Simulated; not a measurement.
# Y5Te3Os3B5, LDA: a self-consistent calculation at fixed positions

Program: an electronic-structure code (development build), plane waves with its own PAW datasets. The cell is a stack of two films. It was generated, and needn't be a real material.

## Input

Lengths are in Å, energies in eV and positions fractional. Keys for the starting density, mixing and convergence are left out.

```yaml
crystal:
  lattice:
    - [5.066293, -0.113653, 0.056364]
    - [-1.741807, -3.66481, -0.125936]
    - [0.193727, 0.482357, 16.920948]
  atoms:
    - { symbol: "Y", position: [0.256967, 0.70612, 0.044647] }
    - { symbol: "Y", position: [0.593, 0.35461, 0.227226] }
    - { symbol: "Y", position: [0.91118, 0.002499, 0.406358] }
    - { symbol: Te, position: [0.925253, 0.027922, 0.135795] }
    - { symbol: Te, position: [0.251464, 0.691893, 0.319182] }
    - { symbol: Te, position: [0.590725, 0.344298, 0.498037] }
    - { symbol: "Y", position: [0.328822, 0.825517, 0.8788] }
    - { symbol: "Y", position: [0.38692, 0.346279, 0.682069] }
    - { symbol: Os, position: [0.777448, 0.556139, 0.946482] }
    - { symbol: Os, position: [0.922469, 0.628577, 0.60838] }
    - { symbol: B, position: [0.916275, 0.386355, 0.724448] }
    - { symbol: B, position: [0.806172, 0.351482, 0.827383] }
    - { symbol: Os, position: [0.855274, 0.87276, 0.781343] }
    - { symbol: B, position: [0.284161, 0.817489, 0.56404] }
    - { symbol: B, position: [0.88497, 0.087939, 0.912565] }
    - { symbol: B, position: [0.83661, 0.062735, 0.646419] }
kpoints:
  mp_grid: { grid: [4, 5, 1], shift: [0.0, 0.0, 0.5] }
magnetization:
  spin_polarized: false
scf:
  occupations: { method: fermi_dirac, width: 0.0119 }
  lower_state_search: "off"
hamiltonian:
  pseudopotentials: { kind: paw }
  xc: lda
basis:
  ecutwfc: 420
```

## Result

- Free energy: -73316.9977 eV per cell, -4582.3124 eV per atom (its zero depends on the PAW datasets)
- Energy extrapolated to zero smearing: -73316.9954 eV per cell
- Valence electrons: 166
- k-points at the start of the run: 11
- Spin: not polarised

Electrons near each atom are the smooth valence density's integral over a sphere (radii in Å: Y 1.40, Te 1.40, Os 1.40, B 1.15). The spheres may overlap, only waves up to 11 Å⁻¹ are summed, and the values aren't ionic charges.

| Atom | Electrons |
|---|---|
| Y 1 | 8.98 |
| Y 2 | 8.91 |
| Y 3 | 8.91 |
| Te 4 | 14.28 |
| Te 5 | 14.30 |
| Te 6 | 14.42 |
| Y 7 | 9.07 |
| Y 8 | 9.03 |
| Os 9 | 15.04 |
| Os 10 | 15.56 |
| B 11 | 3.20 |
| B 12 | 3.18 |
| Os 13 | 15.12 |
| B 14 | 2.98 |
| B 15 | 2.89 |
| B 16 | 3.04 |

Long-wave Fourier components of the smooth valence density, as its integral over the cell times exp(-iG·r), in electrons:

| h k l | d, Å | Re | Im |
|---|---|---|---|
| 0 0 1 | 16.897 | -1.12 | 12.4 |
| 0 0 2 | 8.448 | -0.73 | 0.12 |
| 0 0 3 | 5.632 | 0.53 | 8.19 |
| 1 0 0 | 4.625 | 16.6 | 21.0 |
| 1 0 -1 | 4.465 | 21.9 | -4.73 |
| 1 0 1 | 4.456 | -7.75 | 7.08 |
| 0 0 4 | 4.224 | -7.60 | 0.72 |
| 1 0 -2 | 4.063 | -8.22 | 14.4 |
| 1 0 2 | 4.050 | -1.68 | -2.10 |
| 1 -1 0 | 3.724 | 3.69 | -20.0 |
| 0 1 0 | 3.698 | -7.92 | 17.7 |
| 1 -1 1 | 3.680 | 12.8 | 19.3 |
| 0 1 -1 | 3.657 | 13.8 | 17.2 |
| 1 -1 -1 | 3.595 | -12.8 | 2.95 |

This state isn't known to be the ground state.
